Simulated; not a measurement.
# ZnGe, r2SCAN +U: a self-consistent calculation at fixed positions

Program: an electronic-structure code (development build), plane waves with its own PAW datasets. The cell is a known structure type with other elements put in, then strained and with its atoms displaced. It was generated, and needn't be a real material.

## Input

Lengths are in Å, energies in eV and positions fractional. Keys for the starting density, mixing and convergence are left out.

```yaml
crystal:
  lattice:
    - [0.017356, 2.630708, 2.671785]
    - [2.608207, 0.006816, 2.682325]
    - [2.570181, 2.603222, 0.044842]
  atoms:
    - { symbol: Zn, position: [0.241535, 0.285162, 0.264614] }
    - { symbol: Ge, position: [0.99801, 0.977611, 0.021134] }
kpoints:
  mp_grid: { grid: [6, 6, 6], shift: [0.5, 0.0, 0.0] }
magnetization:
  spin_polarized: false
scf:
  occupations: { method: fermi_dirac }
  lower_state_search: "off"
hamiltonian:
  pseudopotentials: { kind: paw }
  xc: r2scan
  hubbard:
    projectors: all-electron-ortho-atomic
    sites: [{ species: Zn, l: d, u_eff: 6.99 }]
basis:
  ecutwfc: 500
```

## Result

- Free energy: -7626.6075 eV per cell, -3813.3038 eV per atom (its zero depends on the PAW datasets)
- Energy extrapolated to zero smearing: -7626.5902 eV per cell
- Valence electrons: 26
- k-points at the start of the run: 108
- Spin: not polarised

Electrons near each atom are the smooth valence density's integral over a sphere (radii in Å: Zn 1.40, Ge 1.40). The spheres may overlap, only waves up to 11 Å⁻¹ are summed, and the values aren't ionic charges.

| Atom | Electrons |
|---|---|
| Zn 1 | 11.95 |
| Ge 2 | 13.34 |

Eigenvalues of the Hubbard occupation matrices (for one spin):

- Zn 1 3d: 0.99 0.99 0.99 1.00 1.00

Long-wave Fourier components of the smooth valence density, as its integral over the cell times exp(-iG·r), in electrons:

| h k l | d, Å | Re | Im |
|---|---|---|---|
| 1 1 1 | 3.046 | 11.9 | 8.44 |
| 0 1 0 | 3.037 | 7.73 | -6.91 |
| 1 0 0 | 3.020 | 10.1 | -8.33 |
| 0 0 1 | 2.978 | 8.76 | -9.64 |
| 1 1 0 | 2.654 | 1.12 | 2.69 |
| 1 0 1 | 2.613 | 1.05 | -0.77 |
| 0 1 1 | 2.580 | 1.47 | 2.46 |
| 2 1 1 | 1.875 | 12.8 | -1.01 |
| 1 2 1 | 1.870 | 12.1 | -1.67 |
| 0 1 -1 | 1.850 | 12.4 | 1.07 |
| 1 -1 0 | 1.844 | 12.4 | 0.73 |
| 1 0 -1 | 1.831 | 12.5 | 1.83 |
| 1 1 2 | 1.829 | 12.3 | -2.80 |
| 2 2 1 | 1.608 | 3.75 | -3.64 |

This state isn't known to be the ground state.
